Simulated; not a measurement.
# Cl6K2Pd, r2SCAN: a self-consistent calculation at fixed positions

Program: an electronic-structure code (development build), plane waves with its own PAW datasets. The cell is strained, with displaced atoms. It was generated, and needn't be a real material.

## Input

Lengths are in Å, energies in eV and positions fractional. Keys for the starting density, mixing and convergence are left out.

```yaml
crystal:
  lattice:
    - [-0.005915, 4.903855, 4.908765]
    - [4.92095, -0.01412, 4.91697]
    - [4.92746, 4.91857, -0.02063]
  atoms:
    - { symbol: Cl, position: [0.766621, 0.241744, 0.244763] }
    - { symbol: Cl, position: [0.248375, 0.762324, 0.225017] }
    - { symbol: Cl, position: [0.249474, 0.76324, 0.743698] }
    - { symbol: Cl, position: [0.748478, 0.234685, 0.748412] }
    - { symbol: Cl, position: [0.238104, 0.236739, 0.760043] }
    - { symbol: Cl, position: [0.766292, 0.752712, 0.230214] }
    - { symbol: K, position: [0.25173, 0.251393, 0.254283] }
    - { symbol: K, position: [0.759753, 0.731718, 0.75458] }
    - { symbol: Pd, position: [0.996555, 0.013104, 0.986219] }
kpoints:
  mp_grid: { grid: [3, 3, 3], shift: [0.0, 0.5, 0.0] }
magnetization:
  spin_polarized: false
scf:
  occupations: { method: fermi_dirac }
  lower_state_search: "off"
hamiltonian:
  pseudopotentials: { kind: paw }
  xc: r2scan
basis:
  ecutwfc: 500
```

## Result

- Free energy: -16584.1451 eV per cell, -1842.6828 eV per atom (its zero depends on the PAW datasets)
- Energy extrapolated to zero smearing: -16584.1437 eV per cell
- Valence electrons: 78
- k-points at the start of the run: 14
- Spin: not polarised

Electrons near each atom are the smooth valence density's integral over a sphere (radii in Å: Cl 1.28, K 1.40, Pd 1.40). The spheres may overlap, only waves up to 11 Å⁻¹ are summed, and the values aren't ionic charges.

| Atom | Electrons |
|---|---|
| Cl 1 | 6.16 |
| Cl 2 | 6.16 |
| Cl 3 | 6.15 |
| Cl 4 | 6.17 |
| Cl 5 | 6.22 |
| Cl 6 | 6.17 |
| K 7 | 7.78 |
| K 8 | 7.79 |
| Pd 9 | 17.26 |

Long-wave Fourier components of the smooth valence density, as the integral over the cell of the density times exp(-iG·r), in electrons:

| h k l | d, Å | Re | Im |
|---|---|---|---|
| 0 0 1 | 5.700 | 17.4 | 1.43 |
| 0 1 0 | 5.691 | 17.0 | -1.27 |
| 1 0 0 | 5.678 | 17.6 | 0.28 |
| 1 1 1 | 5.669 | 16.6 | 0.43 |
| 0 1 1 | 4.927 | 11.9 | 1.19 |
| 1 1 0 | 4.923 | 11.9 | -1.87 |
| 1 0 1 | 4.918 | 11.9 | 1.51 |
| 0 1 -1 | 3.490 | 15.4 | -1.06 |
| 1 0 -1 | 3.487 | 15.6 | -0.42 |
| 1 1 2 | 3.481 | 15.5 | 0.04 |
| 1 -1 0 | 3.481 | 15.4 | 0.22 |
| 1 2 1 | 3.478 | 15.4 | 0.36 |
| 2 1 1 | 3.469 | 15.5 | -1.84 |
| 1 1 -1 | 2.975 | 10.3 | -1.74 |

This state isn't known to be the ground state.
